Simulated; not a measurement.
# RbBH4, a composed functional: a self-consistent calculation at fixed positions

Program: an electronic-structure code (development build), plane waves with its own PAW datasets. The cell is strained, with displaced atoms. It was generated, and needn't be a real material.

## Input

Lengths are in Å, energies in eV and positions fractional. Keys for the starting density, mixing and convergence are left out.

```yaml
crystal:
  lattice:
    - [2.550767, 2.436932, -0.007325]
    - [2.586008, -2.473776, 0.061861]
    - [-0.039722, 0.052686, -3.922152]
  atoms:
    - { symbol: Rb, position: [0.002977, 0.004014, 0.01082] }
    - { symbol: B, position: [0.479454, 0.494555, 0.504641] }
    - { symbol: H, position: [0.511908, 0.248047, 0.686793] }
    - { symbol: H, position: [0.526589, 0.754828, 0.67365] }
    - { symbol: H, position: [0.263454, 0.499761, 0.317611] }
    - { symbol: H, position: [0.742513, 0.508082, 0.324201] }
kpoints:
  mp_grid: { grid: [5, 5, 5], shift: [0.5, 0.0, 0.5] }
magnetization:
  spin_polarized: false
scf:
  occupations: { method: fermi_dirac, width: 0.1185 }
  lower_state_search: "off"
hamiltonian:
  pseudopotentials: { kind: paw }
  xc: { exchange: { rpbe: 0.87, b88: 0.13 }, correlation: pbe }
basis:
  ecutwfc: 420
```

## Result

- Free energy: -3495.3381 eV per cell, -582.5563 eV per atom (its zero depends on the PAW datasets)
- Energy extrapolated to zero smearing: -3495.3381 eV per cell
- Valence electrons: 16
- k-points at the start of the run: 63
- Spin: not polarised

Electrons near each atom are the smooth valence density's integral over a sphere (radii in Å: Rb 1.40, B 1.15, H 0.66). The spheres may overlap, only waves up to 11 Å⁻¹ are summed, and the values aren't ionic charges.

| Atom | Electrons |
|---|---|
| Rb 1 | 7.60 |
| B 2 | 4.09 |
| H 3 | 0.86 |
| H 4 | 0.87 |
| H 5 | 0.94 |
| H 6 | 0.86 |

Long-wave Fourier components of the smooth valence density, as its integral over the cell times exp(-iG·r), in electrons:

| h k l | d, Å | Re | Im |
|---|---|---|---|
| 0 0 1 | 3.920 | 1.98 | -0.32 |
| 0 1 0 | 3.574 | 1.60 | -0.15 |
| 1 0 0 | 3.524 | 1.47 | -0.14 |
| 0 1 -1 | 2.687 | 5.38 | -1.10 |
| 1 0 1 | 2.628 | 5.10 | -1.40 |
| 1 0 -1 | 2.614 | 5.32 | 1.38 |
| 0 1 1 | 2.597 | 5.15 | 0.86 |
| 1 1 0 | 2.568 | 4.49 | 0.03 |
| 1 -1 0 | 2.454 | 4.28 | 0.12 |
| 1 1 -1 | 2.168 | 1.64 | 0.07 |
| 1 1 1 | 2.128 | 1.56 | -0.39 |
| 1 -1 1 | 2.106 | 1.50 | -0.27 |
| 1 -1 -1 | 2.055 | 1.33 | 0.11 |
| 0 0 2 | 1.960 | 1.06 | -0.22 |

This state isn't known to be the ground state.
